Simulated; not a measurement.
# Na12Pb4P8, a composed functional: a self-consistent calculation at fixed positions

Program: an electronic-structure code (development build), plane waves with its own PAW datasets. The cell is a slab in vacuum. It was generated, and needn't be a real material.

## Input

Lengths are in Å, energies in eV and positions fractional. Keys for the starting density, mixing and convergence are left out.

```yaml
crystal:
  lattice:
    - [8.632924, 0.0, 0.0]
    - [-3.034313, 8.059912, 0.0]
    - [0.0, 0.0, 24.84723389]
  atoms:
    - { symbol: Na, position: [0.180172, 0.176614, 0.45050318] }
    - { symbol: Na, position: [0.728633, 0.737736, 0.64650819] }
    - { symbol: Na, position: [0.391457, 0.376658, 0.36021349] }
    - { symbol: Na, position: [0.952784, 0.960059, 0.54666433] }
    - { symbol: Pb, position: [0.891094, 0.922359, 0.35044578] }
    - { symbol: Pb, position: [0.436188, 0.476303, 0.54160697] }
    - { symbol: Pb, position: [0.674966, 0.672033, 0.45080935] }
    - { symbol: Pb, position: [0.236773, 0.233527, 0.65175631] }
    - { symbol: P, position: [0.97954, 0.203863, 0.3498931] }
    - { symbol: P, position: [0.566388, 0.73343, 0.53132662] }
    - { symbol: P, position: [0.552883, 0.320947, 0.4641852] }
    - { symbol: P, position: [0.095657, 0.919932, 0.65790961] }
    - { symbol: P, position: [0.968371, 0.773446, 0.43573935] }
    - { symbol: P, position: [0.531958, 0.334338, 0.63281126] }
    - { symbol: P, position: [0.564465, 0.743427, 0.36517821] }
    - { symbol: P, position: [0.126518, 0.318243, 0.55540282] }
    - { symbol: Na, position: [0.876527, 0.500339, 0.36351859] }
    - { symbol: Na, position: [0.405448, 0.036327, 0.55696431] }
    - { symbol: Na, position: [0.681529, 0.057359, 0.42251502] }
    - { symbol: Na, position: [0.2385, 0.633744, 0.63052673] }
    - { symbol: Na, position: [0.247407, 0.624401, 0.46663772] }
    - { symbol: Na, position: [0.79517, 0.207239, 0.65399452] }
    - { symbol: Na, position: [0.2905, 0.903992, 0.34209039] }
    - { symbol: Na, position: [0.837649, 0.470599, 0.53706698] }
kpoints:
  mp_grid: { grid: [3, 3, 1], shift: [0.5, 0.0, 0.0] }
magnetization:
  spin_polarized: false
scf:
  occupations: { method: gaussian, width: 0.0487 }
  lower_state_search: "off"
hamiltonian:
  pseudopotentials: { kind: paw }
  xc:
    exchange: { pbe: { weight: 1.0, kappa: 0.464, mu: 0.1442 } }
    correlation: { pbe: { weight: 1.0, beta: 0.0381 } }
efield:
  axis: 3
  dipole_correction: true
  amplitude: 0.291
basis:
  ecutwfc: 420
```

## Result

- Free energy: -70837.9695 eV per cell, -2951.5821 eV per atom (its zero depends on the PAW datasets)
- Energy extrapolated to zero smearing: -70837.9626 eV per cell
- Valence electrons: 204
- k-points at the start of the run: 5
- Spin: not polarised

Electrons near each atom are the smooth valence density's integral over a sphere (radii in Å: Na 1.40, Pb 1.40, P 1.39). The spheres may overlap, only waves up to 11 Å⁻¹ are summed, and the values aren't ionic charges.

| Atom | Electrons |
|---|---|
| Na 1 | 8.26 |
| Na 2 | 8.18 |
| Na 3 | 8.21 |
| Na 4 | 8.24 |
| Pb 5 | 12.27 |
| Pb 6 | 12.45 |
| Pb 7 | 12.40 |
| Pb 8 | 12.17 |
| P 9 | 4.47 |
| P 10 | 5.04 |
| P 11 | 4.28 |
| P 12 | 4.19 |
| P 13 | 4.49 |
| P 14 | 4.38 |
| P 15 | 4.38 |
| P 16 | 4.36 |
| Na 17 | 8.21 |
| Na 18 | 8.17 |
| Na 19 | 8.26 |
| Na 20 | 8.17 |
| Na 21 | 8.21 |
| Na 22 | 8.15 |
| Na 23 | 8.14 |
| Na 24 | 8.19 |

Long-wave Fourier components of the smooth valence density, as its integral over the cell times exp(-iG·r), in electrons:

| h k l | d, Å | Re | Im |
|---|---|---|---|
| 0 0 1 | 24.847 | -157 | -2.11 |
| 0 0 2 | 12.424 | 54.5 | 3.43 |
| 0 0 3 | 8.282 | 29.3 | -3.16 |
| 1 0 0 | 8.079 | -2.36 | 0.28 |
| 0 1 0 | 8.060 | -4.52 | 1.21 |
| 1 0 1 | 7.683 | 18.0 | -5.45 |
| 1 0 -1 | 7.683 | -4.77 | 3.20 |
| 0 1 1 | 7.667 | 22.6 | -9.77 |
| 0 1 -1 | 7.667 | -4.90 | 4.09 |
| 1 -1 0 | 7.090 | 44.5 | 1.95 |
| 1 -1 1 | 6.818 | -34.6 | -1.38 |
| 1 -1 -1 | 6.818 | -34.5 | -2.41 |
| 1 0 2 | 6.773 | -31.2 | 7.92 |
| 1 0 -2 | 6.773 | 2.36 | -3.40 |

This state isn't known to be the ground state.
